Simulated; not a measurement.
# Cu4Te6Hf2, PBE: a self-consistent calculation at fixed positions

Program: an electronic-structure code (development build), plane waves with its own PAW datasets. The cell is strained, with displaced atoms. It was generated, and needn't be a real material.

## Input

Lengths are in Å, energies in eV and positions fractional. Keys for the starting density, mixing and convergence are left out.

```yaml
crystal:
  lattice:
    - [0.00029, 4.02372, -0.03141]
    - [10.165944, -2.011139, 0.0084]
    - [0.911015, 0.055537, -7.233723]
  atoms:
    - { symbol: Cu, position: [0.953358, 0.929168, 0.151343] }
    - { symbol: Cu, position: [0.00066, 0.104569, 0.835024] }
    - { symbol: Te, position: [0.411856, 0.836919, 0.367643] }
    - { symbol: Te, position: [0.558359, 0.177341, 0.66249] }
    - { symbol: Te, position: [0.253452, 0.509578, 0.764521] }
    - { symbol: Te, position: [0.742225, 0.510605, 0.202105] }
    - { symbol: Cu, position: [0.349607, 0.587896, 0.410698] }
    - { symbol: Cu, position: [0.735989, 0.405542, 0.593843] }
    - { symbol: Te, position: [0.905796, 0.837707, 0.802555] }
    - { symbol: Te, position: [0.093006, 0.165536, 0.176742] }
    - { symbol: Hf, position: [0.377677, 0.710445, 0.050457] }
    - { symbol: Hf, position: [0.642866, 0.300387, 0.934075] }
kpoints:
  mp_grid: { grid: [5, 2, 3], shift: [0.5, 0.5, 0.5] }
magnetization:
  spin_polarized: false
scf:
  occupations: { method: fermi_dirac }
  lower_state_search: "off"
hamiltonian:
  pseudopotentials: { kind: paw }
  xc: pbe
basis:
  ecutwfc: 420
```

## Result

- Free energy: -99827.1060 eV per cell, -8318.9255 eV per atom (its zero depends on the PAW datasets)
- Energy extrapolated to zero smearing: -99827.0976 eV per cell
- Valence electrons: 224
- k-points at the start of the run: 15
- Spin: not polarised

Electrons near each atom are the smooth valence density's integral over a sphere (radii in Å: Cu 1.40, Te 1.40, Hf 1.40). The spheres may overlap, only waves up to 11 Å⁻¹ are summed, and the values aren't ionic charges.

| Atom | Electrons |
|---|---|
| Cu 1 | 18.58 |
| Cu 2 | 18.77 |
| Te 3 | 14.22 |
| Te 4 | 14.52 |
| Te 5 | 14.25 |
| Te 6 | 14.23 |
| Cu 7 | 18.63 |
| Cu 8 | 18.74 |
| Te 9 | 14.16 |
| Te 10 | 14.24 |
| Hf 11 | 23.90 |
| Hf 12 | 24.11 |

Long-wave Fourier components of the smooth valence density, as its integral over the cell times exp(-iG·r), in electrons:

| h k l | d, Å | Re | Im |
|---|---|---|---|
| 0 1 0 | 10.085 | -13.6 | -2.39 |
| 0 0 1 | 7.232 | 33.4 | 6.34 |
| 0 1 1 | 6.262 | 60.8 | -4.50 |
| 0 1 -1 | 5.556 | -17.4 | 0.17 |
| 0 2 0 | 5.043 | -8.42 | -1.89 |
| 0 2 1 | 4.404 | -32.5 | -11.2 |
| 1 -1 0 | 3.947 | 4.03 | 7.71 |
| 1 0 0 | 3.944 | -8.59 | 7.53 |
| 0 2 -1 | 3.912 | -23.6 | 4.83 |
| 0 0 2 | 3.616 | -12.1 | -3.64 |
| 0 1 2 | 3.549 | -26.6 | 6.43 |
| 1 0 1 | 3.522 | 0.14 | 8.44 |
| 1 -1 -1 | 3.478 | 5.28 | 10.3 |
| 1 -2 0 | 3.455 | 77.4 | -0.03 |

This state isn't known to be the ground state.
